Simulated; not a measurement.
# K2LiAlO6, r2SCAN: a self-consistent calculation at fixed positions

Program: an electronic-structure code (development build), plane waves with its own PAW datasets. The cell is a known structure type with other elements put in, then strained and with its atoms displaced. It was generated, and needn't be a real material.

## Input

Lengths are in Å, energies in eV and positions fractional. Keys for the starting density, mixing and convergence are left out.

```yaml
crystal:
  lattice:
    - [0.08621, 3.874524, 3.827573]
    - [4.000236, 0.092014, 3.821769]
    - [3.911647, 3.780131, 0.180603]
  atoms:
    - { symbol: K, position: [0.244233, 0.265093, 0.250542] }
    - { symbol: K, position: [0.754645, 0.746332, 0.767446] }
    - { symbol: Li, position: [0.486747, 0.465053, 0.513846] }
    - { symbol: Al, position: [0.980141, 0.991093, 0.01767] }
    - { symbol: O, position: [0.803167, 0.216982, 0.212765] }
    - { symbol: O, position: [0.235378, 0.813019, 0.216254] }
    - { symbol: O, position: [0.234262, 0.739269, 0.791703] }
    - { symbol: O, position: [0.752062, 0.252093, 0.782155] }
    - { symbol: O, position: [0.199464, 0.248462, 0.781475] }
    - { symbol: O, position: [0.777335, 0.770036, 0.229315] }
kpoints:
  mp_grid: { grid: [4, 4, 4], shift: [0.5, 0.0, 0.5] }
magnetization:
  spin_polarized: false
scf:
  occupations: { method: fermi_dirac }
  lower_state_search: "off"
hamiltonian:
  pseudopotentials: { kind: paw }
  xc: r2scan
basis:
  ecutwfc: 500
```

## Result

- Free energy: -7234.2534 eV per cell, -723.4253 eV per atom (its zero depends on the PAW datasets)
- Energy extrapolated to zero smearing: -7234.0809 eV per cell
- Valence electrons: 60
- k-points at the start of the run: 32
- Spin: not polarised

Electrons near each atom are the smooth valence density's integral over a sphere (radii in Å: K 1.40, Li 1.40, Al 1.40, O 0.95). The spheres may overlap, only waves up to 11 Å⁻¹ are summed, and the values aren't ionic charges.

| Atom | Electrons |
|---|---|
| K 1 | 7.99 |
| K 2 | 7.98 |
| Li 3 | 3.47 |
| Al 4 | 6.73 |
| O 5 | 5.56 |
| O 6 | 5.51 |
| O 7 | 5.48 |
| O 8 | 5.53 |
| O 9 | 5.51 |
| O 10 | 5.62 |

Long-wave Fourier components of the smooth valence density, as its integral over the cell times exp(-iG·r), in electrons:

| h k l | d, Å | Re | Im |
|---|---|---|---|
| 1 1 1 | 4.536 | 2.11 | -0.38 |
| 1 0 0 | 4.403 | 4.82 | -0.04 |
| 0 1 0 | 4.386 | 1.72 | -0.68 |
| 0 0 1 | 4.254 | 6.11 | -0.08 |
| 0 1 1 | 3.910 | 1.30 | -2.77 |
| 1 0 1 | 3.778 | 1.24 | -0.71 |
| 1 1 0 | 3.728 | 1.04 | -0.36 |
| 1 2 1 | 2.762 | 2.88 | -3.87 |
| 2 1 1 | 2.722 | 3.70 | -0.51 |
| 1 -1 0 | 2.720 | 3.95 | 1.28 |
| 1 1 2 | 2.714 | 3.93 | -0.28 |
| 1 0 -1 | 2.638 | 4.23 | 1.20 |
| 0 1 -1 | 2.590 | 3.36 | 3.69 |
| 1 2 2 | 2.381 | -3.24 | -1.18 |

This state isn't known to be the ground state.
